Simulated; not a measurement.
# K2Au8Sn4, BLYP: a self-consistent calculation at fixed positions

Program: an electronic-structure code (development build), plane waves with its own PAW datasets. The cell is strained, with displaced atoms. It was generated, and needn't be a real material.

## Input

Lengths are in Å, energies in eV and positions fractional. Keys for the starting density, mixing and convergence are left out.

```yaml
crystal:
  lattice:
    - [-4.323566, 4.247454, 4.073618]
    - [4.405707, -4.329327, 4.251048]
    - [4.434142, 4.439903, -4.162188]
  atoms:
    - { symbol: K, position: [0.530205, 0.025901, 0.537735] }
    - { symbol: K, position: [0.009719, 0.506753, 0.494758] }
    - { symbol: Au, position: [0.236545, 0.221676, 0.324328] }
    - { symbol: Au, position: [0.768338, 0.0763, 0.998384] }
    - { symbol: Au, position: [0.886445, 0.92039, 0.695404] }
    - { symbol: Au, position: [0.082171, 0.747782, 0.999713] }
    - { symbol: Au, position: [0.772496, 0.463231, 0.045319] }
    - { symbol: Au, position: [0.255536, 0.247332, 0.72882] }
    - { symbol: Au, position: [0.448774, 0.748779, 0.984766] }
    - { symbol: Au, position: [0.508333, 0.552967, 0.286257] }
    - { symbol: Sn, position: [0.636128, 0.591071, 0.703496] }
    - { symbol: Sn, position: [0.427507, 0.119165, 0.008393] }
    - { symbol: Sn, position: [0.920233, 0.921137, 0.313043] }
    - { symbol: Sn, position: [0.123061, 0.435594, 0.053277] }
kpoints:
  mp_grid: { grid: [3, 3, 3], shift: [0.0, 0.0, 0.5] }
magnetization:
  spin_polarized: false
scf:
  occupations: { method: methfessel_paxton, width: 0.1152 }
  lower_state_search: "off"
hamiltonian:
  pseudopotentials: { kind: paw }
  xc: blyp
basis:
  ecutwfc: 420
```

## Result

- Free energy: -132658.0783 eV per cell, -9475.5770 eV per atom (its zero depends on the PAW datasets)
- Energy extrapolated to zero smearing: -132658.0790 eV per cell
- Valence electrons: 226
- k-points at the start of the run: 14
- Spin: not polarised

Electrons near each atom are the smooth valence density's integral over a sphere (radii in Å: K 1.40, Au 1.40, Sn 1.40). The spheres may overlap, only waves up to 11 Å⁻¹ are summed, and the values aren't ionic charges.

| Atom | Electrons |
|---|---|
| K 1 | 7.90 |
| K 2 | 7.88 |
| Au 3 | 17.97 |
| Au 4 | 18.02 |
| Au 5 | 17.98 |
| Au 6 | 17.99 |
| Au 7 | 18.01 |
| Au 8 | 17.89 |
| Au 9 | 17.93 |
| Au 10 | 18.01 |
| Sn 11 | 12.35 |
| Sn 12 | 12.35 |
| Sn 13 | 12.33 |
| Sn 14 | 12.52 |

Long-wave Fourier components of the smooth valence density, as its integral over the cell times exp(-iG·r), in electrons:

| h k l | d, Å | Re | Im |
|---|---|---|---|
| 0 0 1 | 6.274 | 47.8 | -4.43 |
| 0 1 0 | 6.121 | -1.53 | 0.65 |
| 1 -1 0 | 6.116 | 39.9 | 4.26 |
| 0 1 -1 | 6.071 | -0.77 | -5.44 |
| 1 0 -1 | 5.998 | 6.61 | 3.14 |
| 1 0 0 | 5.948 | 0.30 | 0.17 |
| 1 -1 -1 | 4.418 | -42.3 | -2.00 |
| 1 -1 1 | 4.342 | -40.6 | 2.96 |
| 1 1 -1 | 4.161 | 22.1 | 10.0 |
| 0 1 1 | 3.602 | -9.59 | 24.2 |
| 1 0 -2 | 3.577 | -13.8 | 15.3 |
| 0 1 -2 | 3.572 | 0.11 | 4.70 |
| 1 -2 0 | 3.567 | 8.09 | 20.1 |
| 1 0 1 | 3.546 | -9.57 | 7.90 |

This state isn't known to be the ground state.
